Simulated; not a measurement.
# Fe2N4C2, r2SCAN +U: a self-consistent calculation at fixed positions

Program: an electronic-structure code (development build), plane waves with its own PAW datasets. The cell is a slab in vacuum. It was generated, and needn't be a real material.

## Input

Lengths are in Å, energies in eV and positions fractional. Keys for the starting density, mixing and convergence are left out.

```yaml
crystal:
  lattice:
    - [3.176696, 0.0, 0.0]
    - [-0.05671, 9.539069, 0.0]
    - [0.0, 0.0, 18.92423165]
  atoms:
    - { symbol: Fe, position: [0.114116, 0.494865, 0.45138794], spin: 4.0 }
    - { symbol: Fe, position: [0.088917, 0.009624, 0.44915958], spin: 4.0 }
    - { symbol: "N", position: [0.093784, 0.37545, 0.54619339] }
    - { symbol: "N", position: [0.559419, 0.867108, 0.50348617] }
    - { symbol: "N", position: [0.097369, 0.113679, 0.5496685] }
    - { symbol: "N", position: [0.591837, 0.612928, 0.49504324] }
    - { symbol: C, position: [0.100359, 0.243456, 0.55084042] }
    - { symbol: C, position: [0.596276, 0.753385, 0.49311428] }
kpoints:
  mp_grid: { grid: [6, 2, 1], shift: [0.0, 0.5, 0.0] }
magnetization:
  spin_polarized: true
scf:
  occupations: { method: cold, width: 0.0218 }
hamiltonian:
  pseudopotentials: { kind: paw }
  xc: r2scan
  hubbard:
    projectors: all-electron-ortho-atomic
    sites: [{ species: Fe, l: d, u_eff: 6.82 }]
efield:
  axis: 3
  dipole_correction: true
  amplitude: -0.273
basis:
  ecutwfc: 500
```

## Result

- Free energy: -11004.2249 eV per cell, -1375.5281 eV per atom (its zero depends on the PAW datasets)
- Energy extrapolated to zero smearing: -11004.2249 eV per cell
- Valence electrons: 60
- k-points at the start of the run: 6
- Spin: collinear
- Total spin moment of the cell: about 8.0 μB

Electrons near each atom are the smooth valence density's integral over a sphere (radii in Å: Fe 1.40, N 1.02, C 1.06). The spheres may overlap, only waves up to 11 Å⁻¹ are summed, and the values aren't ionic charges. The spin moments are the program's own, from other spheres that don't overlap.

| Atom | Electrons | Spin moment, μB |
|---|---|---|
| Fe 1 | 15.03 | 3.43 |
| Fe 2 | 14.76 | 3.59 |
| N 3 | 5.12 | -0.20 |
| N 4 | 5.55 | 0.01 |
| N 5 | 5.18 | -0.16 |
| N 6 | 5.13 | -0.03 |
| C 7 | 5.07 | 0.06 |
| C 8 | 5.33 | 0.02 |

Long-wave Fourier components of the smooth valence density, as the integral over the cell of the density times exp(-iG·r), in electrons:

| h k l | d, Å | Re | Im |
|---|---|---|---|
| 0 0 1 | 18.924 | -57.1 | -5.52 |
| 0 1 0 | 9.539 | 0.00 | -1.20 |
| 0 0 2 | 9.462 | 49.1 | 10.2 |
| 0 1 1 | 8.518 | 2.94 | 0.79 |
| 0 1 -1 | 8.518 | -2.70 | 0.49 |
| 0 1 2 | 6.718 | -5.64 | 0.56 |
| 0 1 -2 | 6.718 | 4.77 | 1.24 |
| 0 0 3 | 6.308 | -37.5 | -13.5 |
| 0 1 3 | 5.262 | 7.64 | -2.47 |
| 0 1 -3 | 5.262 | -5.98 | -3.63 |
| 0 2 0 | 4.769 | 21.9 | -0.92 |
| 0 0 4 | 4.731 | 24.2 | 15.2 |
| 0 2 1 | 4.625 | -21.0 | -7.89 |
| 0 2 -1 | 4.625 | -20.2 | 9.52 |

This state isn't known to be the ground state.
